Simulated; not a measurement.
# BaNbO3, ωPBEh: a self-consistent calculation at fixed positions

Program: an electronic-structure code (development build), plane waves with its own PAW datasets. The cell matches entry 2002122 of the Crystallography Open Database, at 1.046 times its volume per atom.

## Input

Lengths are in Å, energies in eV and positions fractional. Keys for the starting density, mixing and convergence are left out.

```yaml
crystal:
  lattice:
    - [4.099899, 0.0, 0.0]
    - [0.0, 4.099899, 0.0]
    - [0.0, 0.0, 4.099899]
  atoms:
    - { symbol: Ba, position: [0.5, 0.5, 0.5] }
    - { symbol: Nb, position: [0.0, 0.0, 0.0], spin: 1.0 }
    - { symbol: O, position: [0.0, 0.0, 0.5] }
    - { symbol: O, position: [0.5, 0.0, 0.0] }
    - { symbol: O, position: [0.0, 0.5, 0.0] }
kpoints:
  mp_grid: { grid: [5, 5, 5], shift: [0, 0, 0] }
magnetization:
  spin_polarized: true
scf:
  occupations: { method: fermi_dirac }
hamiltonian:
  pseudopotentials: { kind: paw }
  xc: wpbeh
basis:
  ecutwfc: 420
```

## Result

- Free energy: -12212.2887 eV per cell, -2442.4577 eV per atom (its zero depends on the PAW datasets)
- Energy extrapolated to zero smearing: -12212.2720 eV per cell
- Valence electrons: 41
- k-points at the start of the run: 10
- Spin: collinear
- Total spin moment of the cell: about -0.7 μB

Electrons near each atom are the smooth valence density's integral over a sphere (radii in Å: Ba 1.40, Nb 1.40, O 0.95). The spheres may overlap, only waves up to 11 Å⁻¹ are summed, and the values aren't ionic charges. The spin moments are the program's own, from other spheres that don't overlap.

| Atom | Electrons | Spin moment, μB |
|---|---|---|
| Ba 1 | 7.39 | -0.01 |
| Nb 2 | 11.76 | -0.36 |
| O 3 | 5.77 | 0.00 |
| O 4 | 5.77 | 0.00 |
| O 5 | 5.77 | 0.00 |

Long-wave Fourier components of the smooth valence density, as its integral over the cell times exp(-iG·r), in electrons:

| h k l | d, Å | Re | Im |
|---|---|---|---|
| 0 0 1 | 4.100 | 8.58 | 0.00 |
| 0 1 0 | 4.100 | 8.58 | 0.00 |
| 1 0 0 | 4.100 | 8.58 | 0.00 |
| 0 1 1 | 2.899 | 5.16 | 0.00 |
| 0 1 -1 | 2.899 | 5.16 | 0.00 |
| 1 0 1 | 2.899 | 5.16 | 0.00 |
| 1 0 -1 | 2.899 | 5.16 | 0.00 |
| 1 1 0 | 2.899 | 5.16 | 0.00 |
| 1 -1 0 | 2.899 | 5.16 | 0.00 |
| 1 1 1 | 2.367 | -8.22 | 0.00 |
| 1 1 -1 | 2.367 | -8.22 | 0.00 |
| 1 -1 1 | 2.367 | -8.22 | 0.00 |
| 1 -1 -1 | 2.367 | -8.22 | 0.00 |
| 0 0 2 | 2.050 | 14.4 | 0.00 |

This state isn't known to be the ground state.
